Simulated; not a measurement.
# Li2KTeO6, PBEsol: a self-consistent calculation at fixed positions

Program: an electronic-structure code (development build), plane waves with its own PAW datasets. The cell is a known structure type with other elements put in, at an estimated volume. It was generated, and needn't be a real material.

## Input

Lengths are in Å, energies in eV and positions fractional. Keys for the starting density, mixing and convergence are left out.

```yaml
crystal:
  lattice:
    - [2.742428, 4.750023, 0.0]
    - [-2.742428, 4.750023, 0.0]
    - [-2.742428, 1.583337, 4.895075]
  atoms:
    - { symbol: Li, position: [0.286, 0.428, 0.858] }
    - { symbol: Li, position: [0.765, 0.47, 0.295] }
    - { symbol: K, position: [0.0002, 0.9996, 0.0006] }
    - { symbol: Te, position: [0.4942, 0.0116, 0.4826] }
    - { symbol: O, position: [0.127, 0.162, 0.213] }
    - { symbol: O, position: [0.711, 0.914, 0.213] }
    - { symbol: O, position: [0.375, 0.498, 0.213] }
    - { symbol: O, position: [0.223, 0.16, 0.731] }
    - { symbol: O, position: [0.617, 0.492, 0.731] }
    - { symbol: O, position: [0.891, 0.886, 0.731] }
kpoints:
  mp_grid: { grid: [4, 5, 4], shift: [0.5, 0.5, 0.5] }
magnetization:
  spin_polarized: false
scf:
  occupations: { method: fermi_dirac, width: 0.0147 }
  lower_state_search: "off"
hamiltonian:
  pseudopotentials: { kind: paw }
  xc: pbesol
basis:
  ecutwfc: 420
```

## Result

- Free energy: -12177.6325 eV per cell, -1217.7633 eV per atom (its zero depends on the PAW datasets)
- Energy extrapolated to zero smearing: -12177.6259 eV per cell
- Valence electrons: 67
- k-points at the start of the run: 40
- Spin: not polarised

Electrons near each atom are the smooth valence density's integral over a sphere (radii in Å: Li 1.40, K 1.40, Te 1.40, O 0.95). The spheres may overlap, only waves up to 11 Å⁻¹ are summed, and the values aren't ionic charges.

| Atom | Electrons |
|---|---|
| Li 1 | 2.99 |
| Li 2 | 2.81 |
| K 3 | 8.66 |
| Te 4 | 14.11 |
| O 5 | 5.50 |
| O 6 | 5.50 |
| O 7 | 5.50 |
| O 8 | 5.42 |
| O 9 | 5.42 |
| O 10 | 5.42 |

Long-wave Fourier components of the smooth valence density, as its integral over the cell times exp(-iG·r), in electrons:

| h k l | d, Å | Re | Im |
|---|---|---|---|
| 0 0 1 | 4.895 | -2.66 | -1.49 |
| 1 1 0 | 4.519 | -5.71 | 1.15 |
| 0 1 1 | 4.519 | -5.71 | -1.15 |
| 1 0 0 | 4.519 | -5.71 | -1.15 |
| 1 1 1 | 3.988 | 16.8 | 5.12 |
| 0 1 0 | 3.988 | 16.8 | -5.12 |
| 1 0 -1 | 3.988 | 16.8 | -5.12 |
| 0 1 2 | 2.905 | 12.8 | 0.43 |
| 1 0 1 | 2.905 | 12.8 | 0.43 |
| 1 1 -1 | 2.905 | 12.8 | -0.43 |
| 1 2 1 | 2.742 | 5.05 | -0.42 |
| 2 1 0 | 2.742 | 5.06 | 0.42 |
| 1 -1 -1 | 2.742 | 5.06 | -0.42 |
| 1 1 2 | 2.498 | -3.64 | -0.77 |

This state isn't known to be the ground state.
